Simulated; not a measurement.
# O6KSc2, HSE06: a self-consistent calculation at fixed positions

Program: an electronic-structure code (development build), plane waves with its own PAW datasets. The cell is a known structure type with other elements put in, then strained and with its atoms displaced. It was generated, and needn't be a real material.

## Input

Lengths are in Å, energies in eV and positions fractional. Keys for the starting density, mixing and convergence are left out.

```yaml
crystal:
  lattice:
    - [3.964716, -0.00711, 0.035866]
    - [-0.00711, 3.933158, 0.065072]
    - [0.072119, 0.130845, 8.02832]
  atoms:
    - { symbol: O, position: [0.999849, 0.50005, 0.220486] }
    - { symbol: O, position: [0.998942, 0.496023, 0.77792] }
    - { symbol: O, position: [0.493243, 0.494707, 0.497824] }
    - { symbol: O, position: [0.505137, 0.496816, 0.999796] }
    - { symbol: K, position: [0.00722, 5.0e-06, 0.001148] }
    - { symbol: O, position: [0.502444, 0.997784, 0.220567] }
    - { symbol: O, position: [0.495269, 0.995748, 0.776619] }
    - { symbol: Sc, position: [0.499445, 0.506503, 0.257511] }
    - { symbol: Sc, position: [0.499864, 0.500731, 0.744311] }
kpoints:
  mp_grid: { grid: [3, 3, 1], shift: [0, 0, 0] }
magnetization:
  spin_polarized: false
scf:
  occupations: { method: fermi_dirac, width: 0.0238 }
hamiltonian:
  pseudopotentials: { kind: paw }
  xc: hse06
basis:
  ecutwfc: 420
```

## Result

The hybrid ran on the mesh above. Its free energy and density were then corrected to a 5×5×3 mesh, by adding the change that a PBE run showed between the two meshes.

- Free energy: -9208.1787 eV per cell, -1023.1310 eV per atom (its zero depends on the PAW datasets)
- Valence electrons: 67
- k-points at the start of the run: 5
- Spin: not polarised

Electrons near each atom are the smooth valence density's integral over a sphere (radii in Å: O 0.95, K 1.40, Sc 1.40). The spheres may overlap, only waves up to 11 Å⁻¹ are summed, and the values aren't ionic charges.

| Atom | Electrons |
|---|---|
| O 1 | 5.53 |
| O 2 | 5.54 |
| O 3 | 5.56 |
| O 4 | 5.48 |
| K 5 | 7.99 |
| O 6 | 5.54 |
| O 7 | 5.54 |
| Sc 8 | 10.66 |
| Sc 9 | 10.61 |

Long-wave Fourier components of the smooth valence density, as its integral over the cell times exp(-iG·r), in electrons:

| h k l | d, Å | Re | Im |
|---|---|---|---|
| 0 0 1 | 8.024 | 11.3 | -0.10 |
| 0 0 2 | 4.012 | -17.9 | -0.03 |
| 1 0 0 | 3.964 | -19.2 | -0.41 |
| 0 1 0 | 3.932 | -19.1 | 0.15 |
| 1 0 1 | 3.580 | 6.69 | 0.12 |
| 0 1 1 | 3.577 | 6.73 | 0.09 |
| 1 0 -1 | 3.529 | 6.28 | 0.08 |
| 0 1 -1 | 3.486 | 5.94 | 0.05 |
| 0 1 2 | 2.855 | 8.41 | -0.97 |
| 1 0 2 | 2.846 | 8.44 | -0.49 |
| 1 -1 0 | 2.797 | 8.16 | 0.09 |
| 1 0 -2 | 2.795 | 8.16 | 0.06 |
| 1 1 0 | 2.786 | 8.13 | -0.56 |
| 0 1 -2 | 2.763 | 8.01 | -0.17 |

This state isn't known to be the ground state.
